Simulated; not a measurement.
# Ga2Na2As3K4, PBE: a self-consistent calculation at fixed positions

Program: an electronic-structure code (development build), plane waves with its own PAW datasets. The cell is a crystal's, with a point defect. It was generated, and needn't be a real material.

## Input

Lengths are in Å, energies in eV and positions fractional. Keys for the starting density, mixing and convergence are left out.

```yaml
crystal:
  lattice:
    - [-0.159706, -0.130668, 6.454428]
    - [6.669699, -0.108235, -0.163581]
    - [3.295676, 7.703171, -3.456188]
  atoms:
    - { symbol: Ga, position: [0.772233, 0.479431, 0.011146] }
    - { symbol: Ga, position: [0.26139, 0.485759, 0.006811] }
    - { symbol: Na, position: [0.307406, 0.968675, 0.037058] }
    - { symbol: Na, position: [0.689488, 0.023112, 0.986045] }
    - { symbol: As, position: [0.562193, 0.611381, 0.179422] }
    - { symbol: As, position: [0.891516, 0.758484, 0.816901] }
    - { symbol: As, position: [0.092476, 0.223514, 0.178087] }
    - { symbol: K, position: [0.847297, 0.427021, 0.668958] }
    - { symbol: K, position: [0.192544, 0.598997, 0.359925] }
    - { symbol: K, position: [0.682724, 0.05165, 0.355479] }
    - { symbol: K, position: [0.344687, 0.951841, 0.657333] }
kpoints:
  mp_grid: { grid: [3, 3, 3], shift: [0.5, 0.5, 0.0] }
magnetization:
  spin_polarized: false
scf:
  occupations: { method: fermi_dirac }
  lower_state_search: "off"
hamiltonian:
  pseudopotentials: { kind: paw }
  xc: pbe
basis:
  ecutwfc: 420
```

## Result

- Free energy: -31260.4073 eV per cell, -2841.8552 eV per atom (its zero depends on the PAW datasets)
- Energy extrapolated to zero smearing: -31260.3329 eV per cell
- Valence electrons: 125
- k-points at the start of the run: 14
- Spin: not polarised

Electrons near each atom are the smooth valence density's integral over a sphere (radii in Å: Ga 1.40, Na 1.40, As 1.40, K 1.40). The spheres may overlap, only waves up to 11 Å⁻¹ are summed, and the values aren't ionic charges.

| Atom | Electrons |
|---|---|
| Ga 1 | 12.08 |
| Ga 2 | 12.16 |
| Na 3 | 8.41 |
| Na 4 | 8.32 |
| As 5 | 14.16 |
| As 6 | 14.09 |
| As 7 | 14.17 |
| K 8 | 7.87 |
| K 9 | 7.84 |
| K 10 | 7.85 |
| K 11 | 7.85 |

Long-wave Fourier components of the smooth valence density, as its integral over the cell times exp(-iG·r), in electrons:

| h k l | d, Å | Re | Im |
|---|---|---|---|
| 0 0 1 | 7.684 | 40.6 | -13.9 |
| 0 1 0 | 6.187 | -13.3 | 7.63 |
| 0 1 1 | 6.039 | -25.4 | 7.69 |
| 1 0 -1 | 6.031 | 11.4 | -8.60 |
| 1 0 0 | 5.859 | 3.83 | 5.88 |
| 1 -1 -1 | 4.752 | -15.5 | 12.7 |
| 1 1 0 | 4.520 | -11.8 | -12.4 |
| 0 1 -1 | 4.128 | 2.06 | -6.17 |
| 1 0 -2 | 4.092 | 0.97 | -12.3 |
| 1 -1 -2 | 4.053 | -16.9 | 8.38 |
| 1 -1 0 | 4.031 | -0.66 | 5.07 |
| 0 1 2 | 3.997 | -16.1 | -0.83 |
| 1 1 -1 | 3.986 | 6.19 | 3.45 |
| 1 0 1 | 3.933 | -11.5 | 12.8 |

This state isn't known to be the ground state.
